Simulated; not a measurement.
# Ru2EuSi2, PBE: a self-consistent calculation at fixed positions

Program: an electronic-structure code (development build), plane waves with its own PAW datasets. The cell is disordered. It was generated, and needn't be a real material.

## Input

Lengths are in Å, energies in eV and positions fractional. Keys for the starting density, mixing and convergence are left out.

```yaml
crystal:
  lattice:
    - [3.710532, -1.106359, 0.068008]
    - [3.285551, 4.352839, 0.334579]
    - [0.25089, -0.513864, 5.043325]
  atoms:
    - { symbol: Ru, position: [0.901781, 0.095481, 0.370892] }
    - { symbol: Ru, position: [0.138829, 0.366932, 0.710957] }
    - { symbol: Eu, position: [0.468657, 0.600932, 0.116149] }
    - { symbol: Si, position: [0.634146, 0.78014, 0.595354] }
    - { symbol: Si, position: [0.644642, 0.043662, 0.945814] }
kpoints:
  mp_grid: { grid: [5, 4, 4], shift: [0.0, 0.0, 0.5] }
magnetization:
  spin_polarized: false
scf:
  occupations: { method: fermi_dirac }
  lower_state_search: "off"
hamiltonian:
  pseudopotentials: { kind: paw }
  xc: pbe
basis:
  ecutwfc: 420
```

## Result

- Free energy: -21788.0966 eV per cell, -4357.6193 eV per atom (its zero depends on the PAW datasets)
- Energy extrapolated to zero smearing: -21787.6867 eV per cell
- Valence electrons: 57
- k-points at the start of the run: 40
- Spin: not polarised

Electrons near each atom are the smooth valence density's integral over a sphere (radii in Å: Ru 1.40, Eu 1.40, Si 1.40). The spheres may overlap, only waves up to 11 Å⁻¹ are summed, and the values aren't ionic charges.

| Atom | Electrons |
|---|---|
| Ru 1 | 14.95 |
| Ru 2 | 14.94 |
| Eu 3 | 14.85 |
| Si 4 | 3.41 |
| Si 5 | 3.39 |

Long-wave Fourier components of the smooth valence density, as the integral over the cell of the density times exp(-iG·r), in electrons:

| h k l | d, Å | Re | Im |
|---|---|---|---|
| 0 1 0 | 5.117 | -5.85 | -7.52 |
| 0 0 1 | 5.052 | -2.00 | -3.43 |
| 0 1 -1 | 3.640 | -17.2 | 16.9 |
| 1 0 0 | 3.611 | 3.24 | -1.69 |
| 1 1 0 | 3.605 | 8.04 | -3.42 |
| 0 1 1 | 3.552 | -2.86 | 2.14 |
| 1 0 1 | 3.082 | -4.89 | 2.69 |
| 1 1 1 | 3.050 | -0.38 | -25.2 |
| 1 1 -1 | 2.831 | 5.03 | 19.5 |
| 1 0 -1 | 2.812 | -21.9 | -8.84 |
| 0 2 0 | 2.559 | 4.47 | -7.22 |
| 1 -1 0 | 2.558 | 9.38 | 22.5 |
| 1 2 0 | 2.551 | 8.75 | 8.60 |
| 0 0 2 | 2.526 | -5.98 | -3.82 |

This state isn't known to be the ground state. Spin polarisation was switched off, and a magnetic state may lie much lower.
